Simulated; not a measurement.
# Sr2MoMgO6, a composed functional: a self-consistent calculation at fixed positions

Program: an electronic-structure code (development build), plane waves with its own PAW datasets. The cell is strained, with displaced atoms. It was generated, and needn't be a real material.

## Input

Lengths are in Å, energies in eV and positions fractional. Keys for the starting density, mixing and convergence are left out.

```yaml
crystal:
  lattice:
    - [-0.011191, 5.564954, 0.009204]
    - [5.665264, -0.011569, 0.003273]
    - [2.822761, 2.769509, -4.057206]
  atoms:
    - { symbol: Sr, position: [0.244214, 0.75215, 0.506855] }
    - { symbol: Sr, position: [0.746134, 0.234614, 0.514278] }
    - { symbol: Mo, position: [0.021762, 0.000551, 0.967456] }
    - { symbol: Mg, position: [0.474389, 0.486394, 0.006398] }
    - { symbol: O, position: [0.258567, 0.26247, 0.499598] }
    - { symbol: O, position: [0.757734, 0.831083, 0.491063] }
    - { symbol: O, position: [0.249808, 0.251618, 0.974397] }
    - { symbol: O, position: [0.802768, 0.706835, 0.005836] }
    - { symbol: O, position: [0.309426, 0.773903, 0.025741] }
    - { symbol: O, position: [0.692329, 0.161298, 0.030886] }
kpoints:
  mp_grid: { grid: [2, 2, 3], shift: [0, 0, 0] }
magnetization:
  spin_polarized: false
scf:
  occupations: { method: cold, width: 0.1036 }
hamiltonian:
  pseudopotentials: { kind: paw }
  xc:
    exchange: pbe
    correlation: pbe
    exx: { coeff: 0.297, omega: 0.207 }
basis:
  ecutwfc: 420
```

## Result

The hybrid ran on the mesh above. Its free energy and density were then corrected to a 4×4×5 mesh, by adding the change that a PBE run showed between the two meshes.

- Free energy: -17389.2220 eV per cell, -1738.9222 eV per atom (its zero depends on the PAW datasets)
- Valence electrons: 80
- k-points at the start of the run: 8
- Spin: not polarised

Electrons near each atom are the smooth valence density's integral over a sphere (radii in Å: Sr 1.40, Mo 1.40, Mg 1.40, O 0.95). The spheres may overlap, only waves up to 11 Å⁻¹ are summed, and the values aren't ionic charges.

| Atom | Electrons |
|---|---|
| Sr 1 | 8.05 |
| Sr 2 | 8.07 |
| Mo 3 | 13.10 |
| Mg 4 | 9.89 |
| O 5 | 5.75 |
| O 6 | 5.69 |
| O 7 | 5.77 |
| O 8 | 5.72 |
| O 9 | 5.73 |
| O 10 | 5.71 |

Long-wave Fourier components of the smooth valence density, as its integral over the cell times exp(-iG·r), in electrons:

| h k l | d, Å | Re | Im |
|---|---|---|---|
| 0 1 0 | 4.651 | 7.24 | -0.72 |
| 0 1 1 | 4.644 | 2.49 | 2.10 |
| 1 0 0 | 4.599 | -0.21 | -2.90 |
| 1 0 1 | 4.584 | 0.96 | -0.08 |
| 0 0 1 | 4.063 | 15.1 | 0.92 |
| 1 -1 0 | 3.978 | 14.0 | 1.28 |
| 1 1 1 | 3.962 | 12.2 | -1.20 |
| 1 -1 -1 | 2.845 | 12.9 | -5.61 |
| 1 1 0 | 2.842 | 11.9 | 5.88 |
| 1 -1 1 | 2.841 | 14.0 | -0.71 |
| 0 2 1 | 2.833 | 14.4 | -6.17 |
| 1 1 2 | 2.832 | 12.0 | 3.11 |
| 2 0 1 | 2.782 | 16.6 | 4.11 |
| 0 1 -1 | 2.446 | -2.29 | -0.62 |

This state isn't known to be the ground state.
